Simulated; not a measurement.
# Sr2Cl4O8, r2SCAN: a self-consistent calculation at fixed positions

Program: an electronic-structure code (development build), plane waves with its own PAW datasets. The cell matches entry 2207380 of the Crystallography Open Database, at 0.998 times its volume per atom.

## Input

Lengths are in Å, energies in eV and positions fractional. Keys for the starting density, mixing and convergence are left out.

```yaml
crystal:
  lattice:
    - [2.98817619, 6.37216741, 0.0]
    - [2.98817619, -6.37216741, 0.0]
    - [0.0, 0.0, -5.97515308]
  atoms:
    - { symbol: Sr, position: [0.25, 0.75, 0.75] }
    - { symbol: Sr, position: [0.75, 0.25, 0.25] }
    - { symbol: Cl, position: [0.5746, 0.4254, 0.75] }
    - { symbol: Cl, position: [0.9254, 0.0746, 0.75] }
    - { symbol: Cl, position: [0.4254, 0.5746, 0.25] }
    - { symbol: Cl, position: [0.0746, 0.9254, 0.25] }
    - { symbol: O, position: [0.489, 0.1996, 0.8995] }
    - { symbol: O, position: [0.011, 0.3004, 0.8995] }
    - { symbol: O, position: [0.6996, 0.989, 0.6005] }
    - { symbol: O, position: [0.8004, 0.511, 0.6005] }
    - { symbol: O, position: [0.511, 0.8004, 0.1005] }
    - { symbol: O, position: [0.989, 0.6996, 0.1005] }
    - { symbol: O, position: [0.3004, 0.011, 0.3995] }
    - { symbol: O, position: [0.1996, 0.489, 0.3995] }
kpoints:
  mp_grid: { grid: [4, 4, 3], shift: [0.5, 0.5, 0.5] }
magnetization:
  spin_polarized: false
scf:
  occupations: { method: gaussian, width: 0.0192 }
  lower_state_search: "off"
hamiltonian:
  pseudopotentials: { kind: paw }
  xc: r2scan
basis:
  ecutwfc: 500
```

## Result

- Free energy: -15985.2906 eV per cell, -1141.8065 eV per atom (its zero depends on the PAW datasets)
- Energy extrapolated to zero smearing: -15985.2906 eV per cell
- Valence electrons: 96
- k-points at the start of the run: 12
- Spin: not polarised

Electrons near each atom are the smooth valence density's integral over a sphere (radii in Å: Sr 1.40, Cl 1.28, O 0.95). The spheres may overlap, only waves up to 11 Å⁻¹ are summed, and the values aren't ionic charges.

| Atom | Electrons |
|---|---|
| Sr 1 | 7.99 |
| Sr 2 | 7.99 |
| Cl 3 | 7.37 |
| Cl 4 | 7.37 |
| Cl 5 | 7.37 |
| Cl 6 | 7.37 |
| O 7 | 5.80 |
| O 8 | 5.80 |
| O 9 | 5.80 |
| O 10 | 5.80 |
| O 11 | 5.80 |
| O 12 | 5.80 |
| O 13 | 5.80 |
| O 14 | 5.80 |

Long-wave Fourier components of the smooth valence density, as its integral over the cell times exp(-iG·r), in electrons:

| h k l | d, Å | Re | Im |
|---|---|---|---|
| 1 -1 0 | 6.372 | -13.3 | 0.00 |
| 0 1 1 | 4.011 | 6.32 | 0.00 |
| 0 1 -1 | 4.011 | -6.32 | 0.00 |
| 1 0 1 | 4.011 | -6.32 | 0.00 |
| 1 0 -1 | 4.011 | 6.32 | 0.00 |
| 2 -2 0 | 3.186 | -26.3 | 0.00 |
| 1 -2 1 | 2.996 | -26.6 | 0.00 |
| 1 -2 -1 | 2.996 | 26.6 | 0.00 |
| 2 -1 1 | 2.996 | -26.6 | 0.00 |
| 2 -1 -1 | 2.996 | 26.6 | 0.00 |
| 1 1 0 | 2.988 | 8.55 | 0.00 |
| 0 0 2 | 2.988 | -11.1 | 0.00 |
| 0 2 0 | 2.705 | 1.38 | 0.00 |
| 2 0 0 | 2.705 | 1.38 | 0.00 |

This state isn't known to be the ground state.
